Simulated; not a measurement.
# GdSi2Mn2, r2SCAN: a self-consistent calculation at fixed positions

Program: an electronic-structure code (development build), plane waves with its own PAW datasets. The cell is a known structure type with other elements put in, at an estimated volume. It was generated, and needn't be a real material.

## Input

Lengths are in Å, energies in eV and positions fractional. Keys for the starting density, mixing and convergence are left out.

```yaml
crystal:
  lattice:
    - [0.0, 4.0601076, 0.0]
    - [4.0601076, 0.0, 0.0]
    - [2.0300538, 2.0300538, -5.06175601]
  atoms:
    - { symbol: Gd, position: [0.0, 0.0, 0.0] }
    - { symbol: Si, position: [0.3648, 0.3648, 0.2704] }
    - { symbol: Si, position: [0.6352, 0.6352, 0.7296] }
    - { symbol: Mn, position: [0.75, 0.25, 0.5] }
    - { symbol: Mn, position: [0.25, 0.75, 0.5] }
kpoints:
  mp_grid: { grid: [5, 5, 4], shift: [0.0, 0.0, 0.5] }
magnetization:
  spin_polarized: true
scf:
  occupations: { method: fermi_dirac }
hamiltonian:
  pseudopotentials: { kind: paw }
  xc: r2scan
basis:
  ecutwfc: 500
```

## Result

- Free energy: -18435.0268 eV per cell, -3687.0054 eV per atom (its zero depends on the PAW datasets)
- Energy extrapolated to zero smearing: -18434.9681 eV per cell
- Valence electrons: 56
- k-points at the start of the run: 50 (the crystal's symmetry wasn't imposed)
- Spin: collinear
- Total spin moment of the cell: about -7.3 μB

Electrons near each atom are the smooth valence density's integral over a sphere (radii in Å: Gd 1.40, Si 1.40, Mn 1.40). The spheres may overlap, only waves up to 11 Å⁻¹ are summed, and the values aren't ionic charges. The spin moments are the program's own, from other spheres that don't overlap.

| Atom | Electrons | Spin moment, μB |
|---|---|---|
| Gd 1 | 15.66 | -7.11 |
| Si 2 | 3.78 | 0.02 |
| Si 3 | 3.78 | 0.02 |
| Mn 4 | 14.82 | 2.78 |
| Mn 5 | 14.80 | -2.90 |

Long-wave Fourier components of the smooth valence density, as its integral over the cell times exp(-iG·r), in electrons:

| h k l | d, Å | Re | Im |
|---|---|---|---|
| 0 0 1 | 5.062 | -12.4 | 0.00 |
| 0 1 0 | 3.768 | 9.89 | -0.01 |
| 0 1 1 | 3.768 | 9.89 | 0.01 |
| 1 0 0 | 3.768 | 9.89 | 0.01 |
| 1 0 1 | 3.768 | 9.89 | -0.01 |
| 1 1 1 | 2.871 | -8.39 | 0.00 |
| 1 -1 0 | 2.871 | -8.39 | 0.00 |
| 0 1 2 | 2.595 | 10.2 | 0.00 |
| 0 1 -1 | 2.595 | 10.2 | 0.00 |
| 1 0 2 | 2.595 | 10.2 | 0.00 |
| 1 0 -1 | 2.595 | 10.2 | 0.00 |
| 0 0 2 | 2.531 | 26.0 | 0.00 |
| 1 1 0 | 2.497 | 26.7 | 0.00 |
| 1 1 2 | 2.497 | 26.7 | 0.00 |

This state isn't known to be the ground state.
